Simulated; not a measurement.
# As4KClO6, PBE: a self-consistent calculation at fixed positions

Program: an electronic-structure code (development build), plane waves with its own PAW datasets. The cell is strained, with displaced atoms. It was generated, and needn't be a real material.

## Input

Lengths are in Å, energies in eV and positions fractional. Keys for the starting density, mixing and convergence are left out.

```yaml
crystal:
  lattice:
    - [5.314861, -0.022093, 0.014448]
    - [-2.676564, 4.531477, -0.006289]
    - [0.024464, 0.001828, 8.916639]
  atoms:
    - { symbol: As, position: [0.329138, 0.674695, 0.290732] }
    - { symbol: As, position: [0.664937, 0.329387, 0.290856] }
    - { symbol: As, position: [0.330335, 0.6623, 0.706439] }
    - { symbol: As, position: [0.661248, 0.315346, 0.70666] }
    - { symbol: K, position: [0.997967, 0.997482, 0.005222] }
    - { symbol: Cl, position: [0.996642, 0.994717, 0.502038] }
    - { symbol: O, position: [0.503742, 0.49538, 0.187227] }
    - { symbol: O, position: [0.001672, 0.511857, 0.189135] }
    - { symbol: O, position: [0.488199, 0.994265, 0.185066] }
    - { symbol: O, position: [0.507829, 0.511384, 0.816997] }
    - { symbol: O, position: [0.493982, 0.993991, 0.812133] }
    - { symbol: O, position: [0.995675, 0.502628, 0.815973] }
kpoints:
  mp_grid: { grid: [4, 4, 2], shift: [0.5, 0.0, 0.5] }
magnetization:
  spin_polarized: false
scf:
  occupations: { method: fermi_dirac }
  lower_state_search: "off"
hamiltonian:
  pseudopotentials: { kind: paw }
  xc: pbe
basis:
  ecutwfc: 420
```

## Result

- Free energy: -25447.0795 eV per cell, -2120.5900 eV per atom (its zero depends on the PAW datasets)
- Energy extrapolated to zero smearing: -25447.0795 eV per cell
- Valence electrons: 112
- k-points at the start of the run: 16
- Spin: not polarised

Electrons near each atom are the smooth valence density's integral over a sphere (radii in Å: As 1.40, K 1.40, Cl 1.28, O 0.95). The spheres may overlap, only waves up to 11 Å⁻¹ are summed, and the values aren't ionic charges.

| Atom | Electrons |
|---|---|
| As 1 | 15.27 |
| As 2 | 15.24 |
| As 3 | 15.11 |
| As 4 | 15.05 |
| K 5 | 7.78 |
| Cl 6 | 6.15 |
| O 7 | 5.78 |
| O 8 | 5.84 |
| O 9 | 5.86 |
| O 10 | 5.74 |
| O 11 | 5.86 |
| O 12 | 5.77 |

Long-wave Fourier components of the smooth valence density, as its integral over the cell times exp(-iG·r), in electrons:

| h k l | d, Å | Re | Im |
|---|---|---|---|
| 0 0 1 | 8.916 | 0.54 | -0.38 |
| 1 -1 0 | 4.598 | -24.5 | -0.88 |
| 1 0 0 | 4.565 | -22.9 | -0.47 |
| 0 1 0 | 4.520 | -21.2 | 0.76 |
| 0 0 2 | 4.458 | -51.1 | -0.92 |
| 1 -1 1 | 4.095 | 2.55 | -0.29 |
| 1 -1 -1 | 4.080 | 5.60 | -0.46 |
| 1 0 1 | 4.072 | 3.08 | -0.34 |
| 1 0 -1 | 4.055 | 3.84 | 0.50 |
| 0 1 1 | 4.032 | 3.65 | 0.69 |
| 0 1 -1 | 4.031 | 2.37 | 0.36 |
| 1 -1 2 | 3.208 | 34.5 | 0.26 |
| 1 0 2 | 3.197 | 32.6 | 0.74 |
| 1 -1 -2 | 3.194 | 34.4 | 0.60 |

This state isn't known to be the ground state.
